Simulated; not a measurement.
# YbLiGa4Ir, PBE: a self-consistent calculation at fixed positions

Program: an electronic-structure code (development build), plane waves with its own PAW datasets. The cell is a crystal's, with a point defect. It was generated, and needn't be a real material.

## Input

Lengths are in Å, energies in eV and positions fractional. Keys for the starting density, mixing and convergence are left out.

```yaml
crystal:
  lattice:
    - [4.170839, 0.035041, -0.023906]
    - [0.035041, 3.954453, 0.010148]
    - [-0.03838, 0.016293, 6.462458]
  atoms:
    - { symbol: Yb, position: [0.028576, 0.027046, 0.015085] }
    - { symbol: Li, position: [0.952527, 0.97908, 0.483156] }
    - { symbol: Ga, position: [0.524037, 0.50677, 0.983562] }
    - { symbol: Ga, position: [0.473799, 0.968033, 0.302138] }
    - { symbol: Ga, position: [0.000252, 0.510639, 0.317849] }
    - { symbol: Ga, position: [0.49684, 0.034105, 0.729012] }
    - { symbol: Ir, position: [0.020177, 0.535568, 0.690031] }
kpoints:
  mp_grid: { grid: [4, 5, 3], shift: [0.0, 0.0, 0.0] }
magnetization:
  spin_polarized: false
scf:
  occupations: { method: fermi_dirac }
  lower_state_search: "off"
hamiltonian:
  pseudopotentials: { kind: paw }
  xc: pbe
basis:
  ecutwfc: 420
```

## Result

- Free energy: -41067.1459 eV per cell, -5866.7351 eV per atom (its zero depends on the PAW datasets)
- Energy extrapolated to zero smearing: -41067.0704 eV per cell
- Valence electrons: 96
- k-points at the start of the run: 31
- Spin: not polarised

Electrons near each atom are the smooth valence density's integral over a sphere (radii in Å: Yb 1.40, Li 1.40, Ga 1.40, Ir 1.40). The spheres may overlap, only waves up to 11 Å⁻¹ are summed, and the values aren't ionic charges.

| Atom | Electrons |
|---|---|
| Yb 1 | 22.43 |
| Li 2 | 4.07 |
| Ga 3 | 12.27 |
| Ga 4 | 12.13 |
| Ga 5 | 12.36 |
| Ga 6 | 12.20 |
| Ir 7 | 16.02 |

Long-wave Fourier components of the smooth valence density, as its integral over the cell times exp(-iG·r), in electrons:

| h k l | d, Å | Re | Im |
|---|---|---|---|
| 0 0 1 | 6.462 | 15.0 | 2.65 |
| 1 0 0 | 4.170 | 13.1 | -4.78 |
| 0 1 0 | 3.954 | 8.35 | 0.84 |
| 1 0 -1 | 3.523 | 2.41 | 0.59 |
| 1 0 1 | 3.485 | 1.60 | -3.16 |
| 0 1 1 | 3.381 | 11.2 | -8.16 |
| 0 1 -1 | 3.365 | 7.44 | -0.58 |
| 0 0 2 | 3.231 | -2.52 | 2.16 |
| 1 1 0 | 2.894 | -9.39 | -3.98 |
| 1 -1 0 | 2.845 | -9.07 | -4.05 |
| 1 1 -1 | 2.646 | 37.8 | -6.78 |
| 1 1 1 | 2.637 | 23.8 | -9.38 |
| 1 -1 -1 | 2.615 | 29.1 | 0.54 |
| 1 -1 1 | 2.592 | 34.1 | -1.80 |

This state isn't known to be the ground state.
